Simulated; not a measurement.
# Co2Cl4, r2SCAN: a self-consistent calculation at fixed positions

Program: an electronic-structure code (development build), plane waves with its own PAW datasets. The cell is a known structure type with other elements put in, at an estimated volume. It was generated, and needn't be a real material.

## Input

Lengths are in Å, energies in eV and positions fractional. Keys for the starting density, mixing and convergence are left out.

```yaml
crystal:
  lattice:
    - [5.74794236, 0.0, 0.0]
    - [0.0, 5.74794236, 0.0]
    - [0.0, 0.0, 3.77841955]
  atoms:
    - { symbol: Co, position: [0.0, 0.0, 0.0], spin: 3.0 }
    - { symbol: Co, position: [0.5, 0.5, 0.5], spin: -3.0 }
    - { symbol: Cl, position: [0.304, 0.304, 0.0] }
    - { symbol: Cl, position: [0.696, 0.696, 0.0] }
    - { symbol: Cl, position: [0.804, 0.196, 0.5] }
    - { symbol: Cl, position: [0.196, 0.804, 0.5] }
kpoints:
  mp_grid: { grid: [3, 3, 5], shift: [0.0, 0.0, 0.5] }
magnetization:
  spin_polarized: true
scf:
  occupations: { method: gaussian, width: 0.0404 }
hamiltonian:
  pseudopotentials: { kind: paw }
  xc: r2scan
basis:
  ecutwfc: 500
```

## Result

- Free energy: -14603.0071 eV per cell, -2433.8345 eV per atom (its zero depends on the PAW datasets)
- Energy extrapolated to zero smearing: -14603.0071 eV per cell
- Valence electrons: 62
- k-points at the start of the run: 12
- Spin: collinear
- Total spin moment of the cell: about 0.0 μB

Electrons near each atom are the smooth valence density's integral over a sphere (radii in Å: Co 1.39, Cl 1.28). The spheres may overlap, only waves up to 11 Å⁻¹ are summed, and the values aren't ionic charges. The spin moments are the program's own, from other spheres that don't overlap.

| Atom | Electrons | Spin moment, μB |
|---|---|---|
| Co 1 | 15.98 | 2.60 |
| Co 2 | 15.98 | -2.60 |
| Cl 3 | 6.27 | -0.03 |
| Cl 4 | 6.27 | -0.03 |
| Cl 5 | 6.27 | 0.03 |
| Cl 6 | 6.27 | 0.03 |

Long-wave Fourier components of the smooth valence density, as its integral over the cell times exp(-iG·r), in electrons:

| h k l | d, Å | Re | Im |
|---|---|---|---|
| 1 1 0 | 4.064 | 30.0 | 0.00 |
| 1 -1 0 | 4.064 | 30.0 | 0.00 |
| 0 1 1 | 3.157 | 20.3 | 0.00 |
| 0 1 -1 | 3.157 | 20.3 | 0.00 |
| 1 0 1 | 3.157 | 20.3 | 0.00 |
| 1 0 -1 | 3.157 | 20.3 | 0.00 |
| 0 2 0 | 2.874 | 14.2 | 0.00 |
| 2 0 0 | 2.874 | 14.2 | 0.00 |
| 1 1 1 | 2.767 | -11.0 | 0.00 |
| 1 1 -1 | 2.767 | -11.0 | 0.00 |
| 1 -1 1 | 2.767 | 11.0 | 0.00 |
| 1 -1 -1 | 2.767 | 11.0 | 0.00 |
| 1 2 0 | 2.571 | 6.44 | 0.00 |
| 1 -2 0 | 2.571 | -6.44 | 0.00 |

This state isn't known to be the ground state.
